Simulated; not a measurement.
# Sr4Li4Sb4, r2SCAN: a self-consistent calculation at fixed positions

Program: an electronic-structure code (development build), plane waves with its own PAW datasets. The cell is disordered. It was generated, and needn't be a real material.

## Input

Lengths are in Å, energies in eV and positions fractional. Keys for the starting density, mixing and convergence are left out.

```yaml
crystal:
  lattice:
    - [7.411522, 1.058186, -0.242704]
    - [-0.731017, 6.479917, -0.304203]
    - [0.058864, 1.166782, 6.919344]
  atoms:
    - { symbol: Sr, position: [0.5403, 0.234887, 0.766917] }
    - { symbol: Sr, position: [0.936011, 0.923435, 0.188722] }
    - { symbol: Sr, position: [0.145871, 0.710618, 0.792875] }
    - { symbol: Sr, position: [0.592909, 0.706306, 0.950133] }
    - { symbol: Li, position: [0.021008, 0.443958, 0.226431] }
    - { symbol: Li, position: [0.160533, 0.241048, 0.94011] }
    - { symbol: Li, position: [0.807423, 0.93244, 0.606623] }
    - { symbol: Li, position: [0.323033, 0.754398, 0.284815] }
    - { symbol: Sb, position: [0.644769, 0.610327, 0.455383] }
    - { symbol: Sb, position: [0.61661, 0.216577, 0.318434] }
    - { symbol: Sb, position: [0.229018, 0.117645, 0.443348] }
    - { symbol: Sb, position: [0.944847, 0.3368, 0.614969] }
kpoints:
  mp_grid: { grid: [3, 3, 3], shift: [0.0, 0.0, 0.5] }
magnetization:
  spin_polarized: false
scf:
  occupations: { method: fermi_dirac }
  lower_state_search: "off"
hamiltonian:
  pseudopotentials: { kind: paw }
  xc: r2scan
basis:
  ecutwfc: 500
```

## Result

- Free energy: -41038.8719 eV per cell, -3419.9060 eV per atom (its zero depends on the PAW datasets)
- Energy extrapolated to zero smearing: -41038.7457 eV per cell
- Valence electrons: 112
- k-points at the start of the run: 14
- Spin: not polarised

Electrons near each atom are the smooth valence density's integral over a sphere (radii in Å: Sr 1.40, Li 1.40, Sb 1.40). The spheres may overlap, only waves up to 11 Å⁻¹ are summed, and the values aren't ionic charges.

| Atom | Electrons |
|---|---|
| Sr 1 | 8.10 |
| Sr 2 | 8.10 |
| Sr 3 | 8.05 |
| Sr 4 | 8.05 |
| Li 5 | 2.60 |
| Li 6 | 2.55 |
| Li 7 | 2.73 |
| Li 8 | 2.59 |
| Sb 9 | 13.19 |
| Sb 10 | 13.12 |
| Sb 11 | 13.15 |
| Sb 12 | 13.17 |

Long-wave Fourier components of the smooth valence density, as the integral over the cell of the density times exp(-iG·r), in electrons:

| h k l | d, Å | Re | Im |
|---|---|---|---|
| 1 0 0 | 7.487 | -2.35 | 11.8 |
| 0 0 1 | 6.968 | -26.8 | -3.19 |
| 0 1 0 | 6.479 | -0.54 | -13.2 |
| 1 0 -1 | 5.111 | -5.85 | -10.6 |
| 1 0 1 | 5.091 | 4.34 | 2.26 |
| 0 1 1 | 5.052 | 0.90 | 7.32 |
| 1 1 0 | 4.977 | 1.91 | -12.7 |
| 1 -1 0 | 4.825 | 4.75 | -10.2 |
| 0 1 -1 | 4.488 | 3.73 | 27.5 |
| 1 1 1 | 4.230 | 7.00 | 14.8 |
| 1 -1 -1 | 4.147 | 4.17 | 18.6 |
| 1 1 -1 | 3.891 | 1.35 | 22.4 |
| 1 -1 1 | 3.809 | -8.96 | -1.22 |
| 2 0 0 | 3.744 | 4.35 | -25.4 |

This state isn't known to be the ground state.
